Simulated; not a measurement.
# O4ISnBi2, PBE: a self-consistent calculation at fixed positions

Program: an electronic-structure code (development build), plane waves with its own PAW datasets. The cell is a known structure type with other elements put in, at an estimated volume. It was generated, and needn't be a real material.

## Input

Lengths are in Å, energies in eV and positions fractional. Keys for the starting density, mixing and convergence are left out.

```yaml
crystal:
  lattice:
    - [3.90736, 0.0, 0.0]
    - [0.0, 3.90736, 0.0]
    - [0.0, 0.0, 9.469614]
  atoms:
    - { symbol: O, position: [0.5, 0.0, 0.85] }
    - { symbol: O, position: [0.0, 0.5, 0.85] }
    - { symbol: O, position: [0.5, 0.0, 0.15] }
    - { symbol: O, position: [0.0, 0.5, 0.15] }
    - { symbol: I, position: [0.0, 0.0, 0.5] }
    - { symbol: Sn, position: [0.0, 0.0, 0.0] }
    - { symbol: Bi, position: [0.5, 0.5, 0.7365] }
    - { symbol: Bi, position: [0.5, 0.5, 0.2635] }
kpoints:
  mp_grid: { grid: [5, 5, 2], shift: [0.0, 0.0, 0.5] }
magnetization:
  spin_polarized: false
scf:
  occupations: { method: fermi_dirac }
  lower_state_search: "off"
hamiltonian:
  pseudopotentials: { kind: paw }
  xc: pbe
basis:
  ecutwfc: 420
```

## Result

- Free energy: -40598.3416 eV per cell, -5074.7927 eV per atom (its zero depends on the PAW datasets)
- Energy extrapolated to zero smearing: -40598.2939 eV per cell
- Valence electrons: 85
- k-points at the start of the run: 6
- Spin: not polarised

Electrons near each atom are the smooth valence density's integral over a sphere (radii in Å: O 0.95, I 1.40, Sn 1.40, Bi 1.40). The spheres may overlap, only waves up to 11 Å⁻¹ are summed, and the values aren't ionic charges.

| Atom | Electrons |
|---|---|
| O 1 | 5.64 |
| O 2 | 5.64 |
| O 3 | 5.64 |
| O 4 | 5.64 |
| I 5 | 15.13 |
| Sn 6 | 11.99 |
| Bi 7 | 12.76 |
| Bi 8 | 12.76 |

Long-wave Fourier components of the smooth valence density, as its integral over the cell times exp(-iG·r), in electrons:

| h k l | d, Å | Re | Im |
|---|---|---|---|
| 0 0 1 | 9.470 | 8.41 | 0.00 |
| 0 0 2 | 4.735 | -4.19 | 0.00 |
| 0 1 0 | 3.907 | 2.43 | 0.00 |
| 1 0 0 | 3.907 | 2.43 | 0.00 |
| 0 1 1 | 3.612 | -0.70 | 0.00 |
| 0 1 -1 | 3.612 | -0.70 | 0.00 |
| 1 0 1 | 3.612 | -0.70 | 0.00 |
| 1 0 -1 | 3.612 | -0.70 | 0.00 |
| 0 0 3 | 3.156 | -15.6 | 0.00 |
| 0 1 2 | 3.014 | 33.8 | 0.00 |
| 0 1 -2 | 3.014 | 33.8 | 0.00 |
| 1 0 2 | 3.014 | 33.8 | 0.00 |
| 1 0 -2 | 3.014 | 33.8 | 0.00 |
| 1 1 0 | 2.763 | 14.2 | 0.00 |

This state isn't known to be the ground state.
